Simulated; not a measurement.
# Cu2C2O6, PBE: a self-consistent calculation at fixed positions

Program: an electronic-structure code (development build), plane waves with its own PAW datasets. The cell is strained, with displaced atoms. It was generated, and needn't be a real material.

## Input

Lengths are in Å, energies in eV and positions fractional. Keys for the starting density, mixing and convergence are left out.

```yaml
crystal:
  lattice:
    - [4.76312, 0.000369, 0.001382]
    - [-2.381241, 4.157508, -0.004404]
    - [0.001274, -2.776405, 5.112574]
  atoms:
    - { symbol: Cu, position: [0.997506, 0.007374, 0.004698] }
    - { symbol: Cu, position: [0.481295, 0.981587, 0.499] }
    - { symbol: C, position: [0.25622, 0.51374, 0.764552] }
    - { symbol: C, position: [0.73083, 0.469196, 0.246674] }
    - { symbol: O, position: [0.502308, 0.498284, 0.748611] }
    - { symbol: O, position: [0.224161, 0.769597, 0.733748] }
    - { symbol: O, position: [0.977925, 0.248782, 0.754092] }
    - { symbol: O, position: [0.489747, 0.472703, 0.249765] }
    - { symbol: O, position: [0.765424, 0.262129, 0.244772] }
    - { symbol: O, position: [0.023513, 0.766657, 0.251436] }
kpoints:
  mp_grid: { grid: [5, 5, 4], shift: [0.0, 0.5, 0.5] }
magnetization:
  spin_polarized: true
  magnetic_field: 4.08
scf:
  occupations: { method: fermi_dirac, width: 0.0809 }
hamiltonian:
  pseudopotentials: { kind: paw }
  xc: pbe
basis:
  ecutwfc: 420
```

## Result

- Free energy: -17148.7370 eV per cell, -1714.8737 eV per atom (its zero depends on the PAW datasets)
- Energy extrapolated to zero smearing: -17148.6898 eV per cell
- Valence electrons: 82
- k-points at the start of the run: 50
- Spin: collinear
- Total spin moment of the cell: about 1.9 μB

Electrons near each atom are the smooth valence density's integral over a sphere (radii in Å: Cu 1.40, C 1.06, O 0.95). The spheres may overlap, only waves up to 11 Å⁻¹ are summed, and the values aren't ionic charges. The spin moments are the program's own, from other spheres that don't overlap.

| Atom | Electrons | Spin moment, μB |
|---|---|---|
| Cu 1 | 18.24 | 0.56 |
| Cu 2 | 18.23 | 0.54 |
| C 3 | 5.97 | 0.00 |
| C 4 | 7.24 | 0.00 |
| O 5 | 6.03 | 0.05 |
| O 6 | 5.80 | 0.11 |
| O 7 | 5.92 | 0.07 |
| O 8 | 6.16 | 0.05 |
| O 9 | 6.31 | 0.04 |
| O 10 | 5.78 | 0.15 |

Long-wave Fourier components of the smooth valence density, as its integral over the cell times exp(-iG·r), in electrons:

| h k l | d, Å | Re | Im |
|---|---|---|---|
| 0 0 1 | 5.110 | 0.00 | -0.67 |
| 0 1 -1 | 4.015 | 1.21 | -3.32 |
| 1 0 0 | 3.990 | 0.96 | -1.91 |
| 1 -1 0 | 3.989 | -1.04 | -1.14 |
| 0 1 0 | 3.652 | 17.2 | -0.12 |
| 1 -1 1 | 3.640 | 17.8 | 0.97 |
| 1 0 -1 | 3.639 | 18.3 | 2.44 |
| 0 1 -2 | 2.821 | 38.8 | 3.03 |
| 1 0 1 | 2.810 | 38.5 | 2.46 |
| 1 -1 -1 | 2.808 | 39.4 | 1.68 |
| 0 0 2 | 2.555 | -0.30 | -1.25 |
| 0 1 1 | 2.466 | -1.23 | -2.87 |
| 1 -1 2 | 2.464 | -0.08 | 2.31 |
| 1 0 -2 | 2.463 | -0.32 | -0.59 |

This state isn't known to be the ground state.
